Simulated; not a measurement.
# ThRu2Ge2, a composed functional: a self-consistent calculation at fixed positions

Program: an electronic-structure code (development build), plane waves with its own PAW datasets. The cell is a known structure type with other elements put in, at an estimated volume. It was generated, and needn't be a real material.

## Input

Lengths are in Å, energies in eV and positions fractional. Keys for the starting density, mixing and convergence are left out.

```yaml
crystal:
  lattice:
    - [0.0, 4.24023332, 0.0]
    - [4.24023332, 0.0, 0.0]
    - [2.12011666, 2.12011666, -4.97912234]
  atoms:
    - { symbol: Th, position: [0.0, 0.0, 0.0] }
    - { symbol: Ru, position: [0.75, 0.25, 0.5] }
    - { symbol: Ru, position: [0.25, 0.75, 0.5] }
    - { symbol: Ge, position: [0.366, 0.366, 0.268] }
    - { symbol: Ge, position: [0.634, 0.634, 0.732] }
kpoints:
  mp_grid: { grid: [5, 5, 4], shift: [0.0, 0.0, 0.0] }
magnetization:
  spin_polarized: false
scf:
  occupations: { method: fermi_dirac }
  lower_state_search: "off"
hamiltonian:
  pseudopotentials: { kind: paw }
  xc: { exchange: r2scan, correlation: pbesol }
basis:
  ecutwfc: 500
```

## Result

- Free energy: -33677.1058 eV per cell, -6735.4212 eV per atom (its zero depends on the PAW datasets)
- Energy extrapolated to zero smearing: -33677.0709 eV per cell
- Valence electrons: 72
- k-points at the start of the run: 33
- Spin: not polarised

Electrons near each atom are the smooth valence density's integral over a sphere (radii in Å: Th 1.40, Ru 1.40, Ge 1.40). The spheres may overlap, only waves up to 11 Å⁻¹ are summed, and the values aren't ionic charges.

| Atom | Electrons |
|---|---|
| Th 1 | 8.44 |
| Ru 2 | 15.51 |
| Ru 3 | 15.51 |
| Ge 4 | 13.66 |
| Ge 5 | 13.66 |

Long-wave Fourier components of the smooth valence density, as its integral over the cell times exp(-iG·r), in electrons:

| h k l | d, Å | Re | Im |
|---|---|---|---|
| 0 0 1 | 4.979 | -21.6 | 0.00 |
| 0 1 0 | 3.901 | -8.86 | 0.00 |
| 0 1 1 | 3.901 | -8.85 | 0.00 |
| 1 0 0 | 3.901 | -8.86 | 0.00 |
| 1 0 1 | 3.901 | -8.85 | 0.00 |
| 1 1 1 | 2.998 | 3.67 | 0.00 |
| 1 -1 0 | 2.998 | 3.67 | 0.00 |
| 0 1 2 | 2.614 | 17.3 | 0.00 |
| 0 1 -1 | 2.614 | 17.3 | 0.00 |
| 1 0 2 | 2.614 | 17.3 | 0.00 |
| 1 0 -1 | 2.614 | 17.3 | 0.00 |
| 1 1 0 | 2.569 | 17.1 | 0.00 |
| 1 1 2 | 2.569 | 17.1 | 0.00 |
| 1 -1 1 | 2.569 | 17.1 | 0.00 |

This state isn't known to be the ground state.
